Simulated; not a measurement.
# Al4Sn8H4, PBE: a self-consistent calculation at fixed positions

Program: an electronic-structure code (development build), plane waves with its own PAW datasets. The cell is a known structure type with other elements put in, at an estimated volume. It was generated, and needn't be a real material.

## Input

Lengths are in Å, energies in eV and positions fractional. Keys for the starting density, mixing and convergence are left out.

```yaml
crystal:
  lattice:
    - [5.502709, 0.0, 0.0]
    - [0.0, 11.855894, 0.0]
    - [0.0, 0.0, 3.579617]
  atoms:
    - { symbol: Al, position: [0.0451, 0.8563, 0.25] }
    - { symbol: Al, position: [0.9549, 0.1437, 0.75] }
    - { symbol: Al, position: [0.5451, 0.6437, 0.75] }
    - { symbol: Al, position: [0.4549, 0.3563, 0.25] }
    - { symbol: Sn, position: [0.708, 0.198, 0.25] }
    - { symbol: Sn, position: [0.292, 0.802, 0.75] }
    - { symbol: Sn, position: [0.208, 0.302, 0.75] }
    - { symbol: Sn, position: [0.792, 0.698, 0.25] }
    - { symbol: Sn, position: [0.201, 0.053, 0.25] }
    - { symbol: Sn, position: [0.799, 0.947, 0.75] }
    - { symbol: Sn, position: [0.701, 0.447, 0.75] }
    - { symbol: Sn, position: [0.299, 0.553, 0.25] }
    - { symbol: H, position: [0.39, 0.1, 0.25] }
    - { symbol: H, position: [0.61, 0.9, 0.75] }
    - { symbol: H, position: [0.89, 0.4, 0.75] }
    - { symbol: H, position: [0.11, 0.6, 0.25] }
kpoints:
  mp_grid: { grid: [3, 2, 5], shift: [0.0, 0.0, 0.5] }
magnetization:
  spin_polarized: false
scf:
  occupations: { method: fermi_dirac, width: 0.0676 }
  lower_state_search: "off"
hamiltonian:
  pseudopotentials: { kind: paw }
  xc: pbe
basis:
  ecutwfc: 420
```

## Result

- Free energy: -50367.1891 eV per cell, -3147.9493 eV per atom (its zero depends on the PAW datasets)
- Energy extrapolated to zero smearing: -50367.1370 eV per cell
- Valence electrons: 128
- k-points at the start of the run: 12
- Spin: not polarised

Electrons near each atom are the smooth valence density's integral over a sphere (radii in Å: Al 1.40, Sn 1.40, H 0.66). The spheres may overlap, only waves up to 11 Å⁻¹ are summed, and the values aren't ionic charges.

| Atom | Electrons |
|---|---|
| Al 1 | 3.24 |
| Al 2 | 3.24 |
| Al 3 | 3.24 |
| Al 4 | 3.24 |
| Sn 5 | 12.74 |
| Sn 6 | 12.74 |
| Sn 7 | 12.74 |
| Sn 8 | 12.74 |
| Sn 9 | 13.19 |
| Sn 10 | 13.19 |
| Sn 11 | 13.19 |
| Sn 12 | 13.19 |
| H 13 | 1.18 |
| H 14 | 1.18 |
| H 15 | 1.18 |
| H 16 | 1.18 |

Long-wave Fourier components of the smooth valence density, as its integral over the cell times exp(-iG·r), in electrons:

| h k l | d, Å | Re | Im |
|---|---|---|---|
| 0 2 0 | 5.928 | -1.19 | 0.00 |
| 1 1 0 | 4.991 | 11.2 | 0.00 |
| 1 -1 0 | 4.991 | 11.2 | 0.00 |
| 1 2 0 | 4.033 | -0.55 | 0.00 |
| 1 -2 0 | 4.033 | 0.55 | 0.00 |
| 1 3 0 | 3.210 | 11.2 | 0.00 |
| 1 -3 0 | 3.210 | 11.2 | 0.00 |
| 0 2 1 | 3.064 | -41.0 | 0.00 |
| 0 2 -1 | 3.064 | 41.0 | 0.00 |
| 1 0 1 | 3.001 | -2.07 | 0.00 |
| 1 0 -1 | 3.001 | 2.07 | 0.00 |
| 0 4 0 | 2.964 | 11.9 | 0.00 |
| 1 1 1 | 2.909 | 7.44 | 0.00 |
| 1 1 -1 | 2.909 | -7.44 | 0.00 |

This state isn't known to be the ground state.
